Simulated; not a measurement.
# TeO2Ho2, PBE +U: a self-consistent calculation at fixed positions

Program: an electronic-structure code (development build), plane waves with its own PAW datasets. The cell is a known structure type with other elements put in, at an estimated volume. It was generated, and needn't be a real material.

## Input

Lengths are in Å, energies in eV and positions fractional. Keys for the starting density, mixing and convergence are left out.

```yaml
crystal:
  lattice:
    - [0.0, 3.94884624, 0.0]
    - [3.94884624, 0.0, 0.0]
    - [1.97442312, 1.97442312, -6.24272343]
  atoms:
    - { symbol: Te, position: [0.0, 0.0, 0.0] }
    - { symbol: O, position: [0.25, 0.75, 0.5] }
    - { symbol: O, position: [0.75, 0.25, 0.5] }
    - { symbol: Ho, position: [0.33894, 0.33894, 0.32212], spin: 4.0 }
    - { symbol: Ho, position: [0.66106, 0.66106, 0.67788], spin: -4.0 }
kpoints:
  mp_grid: { grid: [5, 5, 3], shift: [0.5, 0.5, 0.0] }
magnetization:
  spin_polarized: true
scf:
  occupations: { method: fermi_dirac, width: 0.0509 }
hamiltonian:
  pseudopotentials: { kind: paw }
  xc: pbe
  hubbard:
    projectors: all-electron-ortho-atomic
    sites: [{ species: Ho, l: f, u_eff: 2.98 }]
    double_counting: amf
basis:
  ecutwfc: 420
```

## Result

- Free energy: -30766.9756 eV per cell, -6153.3951 eV per atom (its zero depends on the PAW datasets)
- Energy extrapolated to zero smearing: -30766.9756 eV per cell
- Valence electrons: 70
- k-points at the start of the run: 24
- Spin: collinear
- Total spin moment of the cell: about 0.0 μB

Electrons near each atom are the smooth valence density's integral over a sphere (radii in Å: Te 1.40, O 0.95, Ho 1.40). The spheres may overlap, only waves up to 11 Å⁻¹ are summed, and the values aren't ionic charges. The spin moments are the program's own, from other spheres that don't overlap.

| Atom | Electrons | Spin moment, μB |
|---|---|---|
| Te 1 | 14.19 | 0.00 |
| O 2 | 5.73 | 0.00 |
| O 3 | 5.73 | 0.00 |
| Ho 4 | 18.85 | 3.90 |
| Ho 5 | 18.85 | -3.90 |

Long-wave Fourier components of the smooth valence density, as its integral over the cell times exp(-iG·r), in electrons:

| h k l | d, Å | Re | Im |
|---|---|---|---|
| 0 0 1 | 6.243 | -13.6 | 0.00 |
| 0 1 0 | 3.765 | -4.98 | 0.00 |
| 0 1 1 | 3.765 | -4.97 | 0.00 |
| 1 0 0 | 3.765 | -4.98 | 0.00 |
| 1 0 1 | 3.765 | -4.97 | 0.00 |
| 0 0 2 | 3.121 | 2.11 | 0.00 |
| 0 1 2 | 2.865 | 34.9 | 0.00 |
| 0 1 -1 | 2.865 | 34.9 | 0.00 |
| 1 0 2 | 2.865 | 34.9 | 0.00 |
| 1 0 -1 | 2.865 | 34.9 | 0.00 |
| 1 1 1 | 2.792 | 25.6 | 0.00 |
| 1 -1 0 | 2.792 | 25.6 | 0.00 |
| 1 1 0 | 2.549 | 5.64 | 0.00 |
| 1 1 2 | 2.549 | 5.64 | 0.00 |

This state isn't known to be the ground state. An open f shell has many self-consistent states, and a run often ends in a higher one.
